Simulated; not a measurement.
# O8Rb4Li2V2, BLYP: a self-consistent calculation at fixed positions

Program: an electronic-structure code (development build), plane waves with its own PAW datasets. The cell is a slab in vacuum. It was generated, and needn't be a real material.

## Input

Lengths are in Å, energies in eV and positions fractional. Keys for the starting density, mixing and convergence are left out.

```yaml
crystal:
  lattice:
    - [6.834358, 0.0, 0.0]
    - [2.810296, -9.681814, 0.0]
    - [0.0, 0.0, 20.67202623]
  atoms:
    - { symbol: O, position: [0.045033, 0.463569, 0.58128613] }
    - { symbol: O, position: [0.548263, 0.039479, 0.5258279] }
    - { symbol: O, position: [0.168832, 0.598789, 0.48070692] }
    - { symbol: O, position: [0.697457, 0.194145, 0.41118369] }
    - { symbol: Rb, position: [0.952546, 0.780541, 0.58881631] }
    - { symbol: Rb, position: [0.732228, 0.492513, 0.44283273] }
    - { symbol: O, position: [0.179161, 0.324527, 0.45913523] }
    - { symbol: O, position: [0.58064, 0.751645, 0.5137391] }
    - { symbol: Li, position: [0.319412, 0.744958, 0.45425104] }
    - { symbol: Li, position: [0.498187, 0.208348, 0.48135667] }
    - { symbol: O, position: [0.48581, 0.373633, 0.53857613] }
    - { symbol: O, position: [0.200872, 0.926548, 0.50758514] }
    - { symbol: Rb, position: [0.924571, 0.190843, 0.55560718] }
    - { symbol: Rb, position: [0.850507, 0.873908, 0.42077303] }
    - { symbol: V, position: [0.219439, 0.442834, 0.51382066] }
    - { symbol: V, position: [0.428766, 0.900463, 0.54462365] }
kpoints:
  mp_grid: { grid: [3, 2, 1], shift: [0.5, 0.0, 0.0] }
magnetization:
  spin_polarized: false
scf:
  occupations: { method: fermi_dirac }
  lower_state_search: "off"
hamiltonian:
  pseudopotentials: { kind: paw }
  xc: blyp
efield:
  axis: 3
  dipole_correction: true
  amplitude: 0.06
basis:
  ecutwfc: 420
```

## Result

- Free energy: -23930.3168 eV per cell, -1495.6448 eV per atom (its zero depends on the PAW datasets)
- Energy extrapolated to zero smearing: -23930.1131 eV per cell
- Valence electrons: 116
- k-points at the start of the run: 4
- Spin: not polarised

Electrons near each atom are the smooth valence density's integral over a sphere (radii in Å: O 0.95, Rb 1.40, Li 1.40, V 1.40). The spheres may overlap, only waves up to 11 Å⁻¹ are summed, and the values aren't ionic charges.

| Atom | Electrons |
|---|---|
| O 1 | 5.56 |
| O 2 | 5.57 |
| O 3 | 5.74 |
| O 4 | 5.35 |
| Rb 5 | 7.44 |
| Rb 6 | 7.43 |
| O 7 | 5.64 |
| O 8 | 5.68 |
| Li 9 | 2.78 |
| Li 10 | 3.47 |
| O 11 | 5.58 |
| O 12 | 5.69 |
| Rb 13 | 7.43 |
| Rb 14 | 7.43 |
| V 15 | 14.39 |
| V 16 | 13.79 |

Long-wave Fourier components of the smooth valence density, as its integral over the cell times exp(-iG·r), in electrons:

| h k l | d, Å | Re | Im |
|---|---|---|---|
| 0 0 1 | 20.672 | -108 | 4.59 |
| 0 0 2 | 10.336 | 87.8 | -8.56 |
| 0 1 0 | 9.682 | -3.46 | 2.00 |
| 0 1 1 | 8.768 | 0.63 | -0.82 |
| 0 1 -1 | 8.768 | 6.76 | -2.55 |
| 0 1 2 | 7.066 | 0.52 | -1.44 |
| 0 1 -2 | 7.066 | -9.00 | 3.39 |
| 0 0 3 | 6.891 | -60.4 | 11.5 |
| 1 0 0 | 6.564 | -0.43 | -7.77 |
| 1 1 0 | 6.311 | -11.8 | 11.9 |
| 1 0 1 | 6.256 | 8.60 | 11.6 |
| 1 0 -1 | 6.256 | -4.18 | 7.57 |
| 1 1 1 | 6.036 | 13.8 | -15.0 |
| 1 1 -1 | 6.036 | 9.09 | -5.35 |

This state isn't known to be the ground state.
